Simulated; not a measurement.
# Ba4Ge2Ga2N2, PBE with spin-orbit coupling: a self-consistent calculation at fixed positions

Program: an electronic-structure code (development build), plane waves with its own PAW datasets. The cell is strained, with displaced atoms. It was generated, and needn't be a real material.

## Input

Lengths are in Å, energies in eV and positions fractional. Keys for the starting density, mixing and convergence are left out.

```yaml
crystal:
  lattice:
    - [7.250684, 0.02974, -0.036256]
    - [0.017272, 4.217124, 0.010641]
    - [-3.057131, 0.009918, 8.874534]
  atoms:
    - { symbol: Ba, position: [0.779481, 0.23282, 0.020155] }
    - { symbol: Ba, position: [0.21012, 0.794652, 0.943799] }
    - { symbol: Ba, position: [0.831435, 0.208608, 0.636338] }
    - { symbol: Ba, position: [0.157815, 0.686094, 0.374889] }
    - { symbol: Ge, position: [0.325118, 0.233174, 0.67822] }
    - { symbol: Ge, position: [0.674962, 0.732432, 0.320991] }
    - { symbol: Ga, position: [0.469357, 0.273925, 0.251169] }
    - { symbol: Ga, position: [0.532779, 0.771392, 0.749097] }
    - { symbol: "N", position: [0.18301, 0.217424, 0.168266] }
    - { symbol: "N", position: [0.780195, 0.735296, 0.811083] }
kpoints:
  mp_grid: { grid: [3, 4, 2], shift: [0.0, 0.0, 0.5] }
magnetization:
  noncollinear: true
  spin_orbit: true
scf:
  occupations: { method: fermi_dirac }
hamiltonian:
  pseudopotentials: { kind: paw_fr }
  xc: pbe
basis:
  ecutwfc: 420
```

## Result

- Free energy: -40746.3508 eV per cell, -4074.6351 eV per atom (its zero depends on the PAW datasets)
- Energy extrapolated to zero smearing: -40746.3176 eV per cell
- Valence electrons: 104
- k-points at the start of the run: 12
- Spin: spinor wavefunctions, with every site's spin moment under 0.01 μB

Electrons near each atom are the smooth valence density's integral over a sphere (radii in Å: Ba 1.40, Ge 1.40, Ga 1.40, N 1.02). The spheres may overlap, only waves up to 11 Å⁻¹ are summed, and the values aren't ionic charges.

| Atom | Electrons |
|---|---|
| Ba 1 | 7.41 |
| Ba 2 | 7.39 |
| Ba 3 | 7.41 |
| Ba 4 | 7.38 |
| Ge 5 | 12.95 |
| Ge 6 | 12.90 |
| Ga 7 | 12.20 |
| Ga 8 | 12.82 |
| N 9 | 4.64 |
| N 10 | 4.91 |

Long-wave Fourier components of the smooth valence density, as its integral over the cell times exp(-iG·r), in electrons:

| h k l | d, Å | Re | Im |
|---|---|---|---|
| 0 0 1 | 8.859 | -2.66 | 2.52 |
| 1 0 0 | 6.843 | -20.9 | 0.82 |
| 1 0 -1 | 6.566 | 2.55 | 0.82 |
| 1 0 1 | 4.714 | 6.64 | -0.32 |
| 1 0 -2 | 4.449 | 35.6 | -0.76 |
| 0 0 2 | 4.429 | -32.3 | 1.61 |
| 0 1 0 | 4.217 | 1.64 | -0.39 |
| 0 1 1 | 3.815 | -0.43 | 5.80 |
| 0 1 -1 | 3.800 | 5.70 | -7.56 |
| 2 0 -1 | 3.619 | 14.6 | 1.63 |
| 1 1 0 | 3.605 | -13.8 | -1.29 |
| 1 -1 0 | 3.575 | 14.8 | -0.45 |
| 1 1 -1 | 3.557 | -2.28 | -0.34 |
| 1 -1 -1 | 3.540 | 3.07 | 2.07 |

This state isn't known to be the ground state.
